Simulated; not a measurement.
# GeYAl, LDA: a self-consistent calculation at fixed positions

Program: an electronic-structure code (development build), plane waves with its own PAW datasets. The cell is a known structure type with other elements put in, then strained and with its atoms displaced. It was generated, and needn't be a real material.

## Input

Lengths are in Å, energies in eV and positions fractional. Keys for the starting density, mixing and convergence are left out.

```yaml
crystal:
  lattice:
    - [0.038227, 3.258747, 3.344832]
    - [3.253578, 0.060016, 3.323043]
    - [3.278892, 3.262272, 0.034702]
  atoms:
    - { symbol: Ge, position: [0.452168, 0.583133, 0.469814] }
    - { symbol: "Y", position: [0.705632, 0.733814, 0.802143] }
    - { symbol: Al, position: [0.174228, 0.19699, 0.327425] }
kpoints:
  mp_grid: { grid: [5, 5, 5], shift: [0.5, 0.0, 0.5] }
magnetization:
  spin_polarized: false
scf:
  occupations: { method: cold, width: 0.0232 }
  lower_state_search: "off"
hamiltonian:
  pseudopotentials: { kind: paw }
  xc: lda
basis:
  ecutwfc: 420
```

## Result

- Free energy: -8474.3813 eV per cell, -2824.7938 eV per atom (its zero depends on the PAW datasets)
- Energy extrapolated to zero smearing: -8474.3813 eV per cell
- Valence electrons: 28
- k-points at the start of the run: 63
- Spin: not polarised

Electrons near each atom are the smooth valence density's integral over a sphere (radii in Å: Ge 1.40, Y 1.40, Al 1.40). The spheres may overlap, only waves up to 11 Å⁻¹ are summed, and the values aren't ionic charges.

| Atom | Electrons |
|---|---|
| Ge 1 | 13.24 |
| Y 2 | 9.02 |
| Al 3 | 2.09 |

Long-wave Fourier components of the smooth valence density, as its integral over the cell times exp(-iG·r), in electrons:

| h k l | d, Å | Re | Im |
|---|---|---|---|
| 1 1 1 | 3.821 | -11.0 | -5.30 |
| 0 0 1 | 3.767 | -9.05 | 3.23 |
| 1 0 0 | 3.760 | -11.7 | 2.18 |
| 0 1 0 | 3.727 | -9.66 | 11.0 |
| 1 1 0 | 3.316 | 4.17 | -5.03 |
| 0 1 1 | 3.247 | 3.42 | -1.98 |
| 1 0 1 | 3.230 | 2.65 | 5.13 |
| 2 1 1 | 2.334 | 11.5 | 3.43 |
| 1 2 1 | 2.324 | 10.7 | -3.71 |
| 1 0 -1 | 2.316 | 11.1 | 2.98 |
| 1 1 2 | 2.312 | 11.5 | 0.32 |
| 0 1 -1 | 2.294 | 9.39 | -3.77 |
| 1 -1 0 | 2.268 | 9.02 | 6.52 |
| 2 2 1 | 2.006 | -8.32 | 4.61 |

This state isn't known to be the ground state.
